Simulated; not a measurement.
# Pt4Si4As2, a composed functional: a self-consistent calculation at fixed positions

Program: an electronic-structure code (development build), plane waves with its own PAW datasets. The cell is a known structure type with other elements put in, at an estimated volume. It was generated, and needn't be a real material.

## Input

Lengths are in Å, energies in eV and positions fractional. Keys for the starting density, mixing and convergence are left out.

```yaml
crystal:
  lattice:
    - [4.108742, 0.0, 0.0]
    - [0.0, 4.108742, 0.0]
    - [0.0, 0.0, 9.638797]
  atoms:
    - { symbol: Pt, position: [0.0, 0.0, 0.0] }
    - { symbol: Pt, position: [0.5, 0.5, 0.0] }
    - { symbol: Si, position: [0.0, 0.0, 0.5] }
    - { symbol: Si, position: [0.5, 0.5, 0.5] }
    - { symbol: Pt, position: [0.0, 0.5, 0.376] }
    - { symbol: Pt, position: [0.5, 0.0, 0.624] }
    - { symbol: Si, position: [0.0, 0.5, 0.131] }
    - { symbol: Si, position: [0.5, 0.0, 0.869] }
    - { symbol: As, position: [0.0, 0.5, 0.744] }
    - { symbol: As, position: [0.5, 0.0, 0.256] }
kpoints:
  mp_grid: { grid: [5, 5, 2], shift: [0.0, 0.0, 0.0] }
magnetization:
  spin_polarized: false
scf:
  occupations: { method: fermi_dirac, width: 0.0165 }
  lower_state_search: "off"
hamiltonian:
  pseudopotentials: { kind: paw }
  xc: { exchange: r2scan, correlation: pbesol }
basis:
  ecutwfc: 500
```

## Result

- Free energy: -62506.4855 eV per cell, -6250.6486 eV per atom (its zero depends on the PAW datasets)
- Energy extrapolated to zero smearing: -62506.4813 eV per cell
- Valence electrons: 118
- k-points at the start of the run: 12
- Spin: not polarised

Electrons near each atom are the smooth valence density's integral over a sphere (radii in Å: Pt 1.40, Si 1.40, As 1.40). The spheres may overlap, only waves up to 11 Å⁻¹ are summed, and the values aren't ionic charges.

| Atom | Electrons |
|---|---|
| Pt 1 | 17.29 |
| Pt 2 | 17.29 |
| Si 3 | 3.87 |
| Si 4 | 3.87 |
| Pt 5 | 17.49 |
| Pt 6 | 17.49 |
| Si 7 | 3.94 |
| Si 8 | 3.94 |
| As 9 | 13.72 |
| As 10 | 13.72 |

Long-wave Fourier components of the smooth valence density, as its integral over the cell times exp(-iG·r), in electrons:

| h k l | d, Å | Re | Im |
|---|---|---|---|
| 0 0 1 | 9.639 | 6.52 | 0.00 |
| 0 0 2 | 4.819 | 9.04 | 0.00 |
| 0 1 1 | 3.780 | 0.00 | -1.98 |
| 0 1 -1 | 3.780 | 0.00 | 1.98 |
| 1 0 1 | 3.780 | 0.00 | 1.98 |
| 1 0 -1 | 3.780 | 0.00 | -1.98 |
| 0 0 3 | 3.213 | 36.9 | 0.00 |
| 0 1 2 | 3.127 | 0.00 | -18.7 |
| 0 1 -2 | 3.127 | 0.00 | 18.7 |
| 1 0 2 | 3.127 | 0.00 | 18.7 |
| 1 0 -2 | 3.127 | 0.00 | -18.7 |
| 1 1 0 | 2.905 | -19.5 | 0.00 |
| 1 -1 0 | 2.905 | -19.5 | 0.00 |
| 1 1 1 | 2.782 | 32.6 | 0.00 |

This state isn't known to be the ground state.
